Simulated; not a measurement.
# Li2Yb2F8, PBE: a self-consistent calculation at fixed positions

Program: an electronic-structure code (development build), plane waves with its own PAW datasets. The cell is strained, with displaced atoms. It was generated, and needn't be a real material.

## Input

Lengths are in Å, energies in eV and positions fractional. Keys for the starting density, mixing and convergence are left out.

```yaml
crystal:
  lattice:
    - [0.005485, 5.036819, -0.082525]
    - [5.289255, 0.005485, -0.101791]
    - [2.752343, 2.606257, -5.438331]
  atoms:
    - { symbol: Li, position: [0.401221, 0.139937, 0.766815] }
    - { symbol: Li, position: [0.58806, 0.886047, 0.287018] }
    - { symbol: Yb, position: [0.892656, 0.636265, 0.70758] }
    - { symbol: Yb, position: [0.082357, 0.362201, 0.234066] }
    - { symbol: F, position: [0.866764, 0.648836, 0.084631] }
    - { symbol: F, position: [0.112536, 0.068404, 0.549505] }
    - { symbol: F, position: [0.489073, 0.225334, 0.1129] }
    - { symbol: F, position: [0.687408, 0.355177, 0.629033] }
    - { symbol: F, position: [0.189445, 0.343652, 0.930507] }
    - { symbol: F, position: [0.809312, 0.932824, 0.446165] }
    - { symbol: F, position: [0.550361, 0.794674, 0.869583] }
    - { symbol: F, position: [0.266358, 0.658931, 0.405051] }
kpoints:
  mp_grid: { grid: [4, 4, 4], shift: [0.5, 0.5, 0.0] }
magnetization:
  spin_polarized: false
scf:
  occupations: { method: fermi_dirac }
  lower_state_search: "off"
hamiltonian:
  pseudopotentials: { kind: paw }
  xc: pbe
basis:
  ecutwfc: 420
```

## Result

- Free energy: -34480.7705 eV per cell, -2873.3975 eV per atom (its zero depends on the PAW datasets)
- Energy extrapolated to zero smearing: -34480.4407 eV per cell
- Valence electrons: 110
- k-points at the start of the run: 32
- Spin: not polarised

Electrons near each atom are the smooth valence density's integral over a sphere (radii in Å: Li 1.40, Yb 1.40, F 0.96). The spheres may overlap, only waves up to 11 Å⁻¹ are summed, and the values aren't ionic charges.

| Atom | Electrons |
|---|---|
| Li 1 | 5.16 |
| Li 2 | 4.16 |
| Yb 3 | 22.43 |
| Yb 4 | 22.54 |
| F 5 | 6.76 |
| F 6 | 6.80 |
| F 7 | 6.76 |
| F 8 | 6.81 |
| F 9 | 6.82 |
| F 10 | 6.84 |
| F 11 | 6.77 |
| F 12 | 6.78 |

Long-wave Fourier components of the smooth valence density, as its integral over the cell times exp(-iG·r), in electrons:

| h k l | d, Å | Re | Im |
|---|---|---|---|
| 0 0 1 | 5.341 | -4.96 | 0.30 |
| 0 1 1 | 4.813 | -29.9 | -7.84 |
| 0 1 0 | 4.666 | -23.0 | -0.46 |
| 1 0 1 | 4.612 | -30.5 | -9.60 |
| 1 0 0 | 4.499 | 26.7 | 4.14 |
| 1 1 1 | 3.648 | -17.8 | 0.56 |
| 1 -1 0 | 3.644 | 1.86 | -0.26 |
| 1 1 2 | 3.085 | 29.6 | 12.8 |
| 1 -1 -1 | 3.015 | -30.0 | -2.19 |
| 0 1 2 | 3.008 | 9.40 | 12.2 |
| 1 -1 1 | 3.005 | 30.3 | 7.36 |
| 1 0 2 | 2.952 | -0.64 | -14.7 |
| 1 1 0 | 2.944 | -37.6 | 1.57 |
| 0 1 -1 | 2.901 | 10.3 | -6.44 |

This state isn't known to be the ground state.
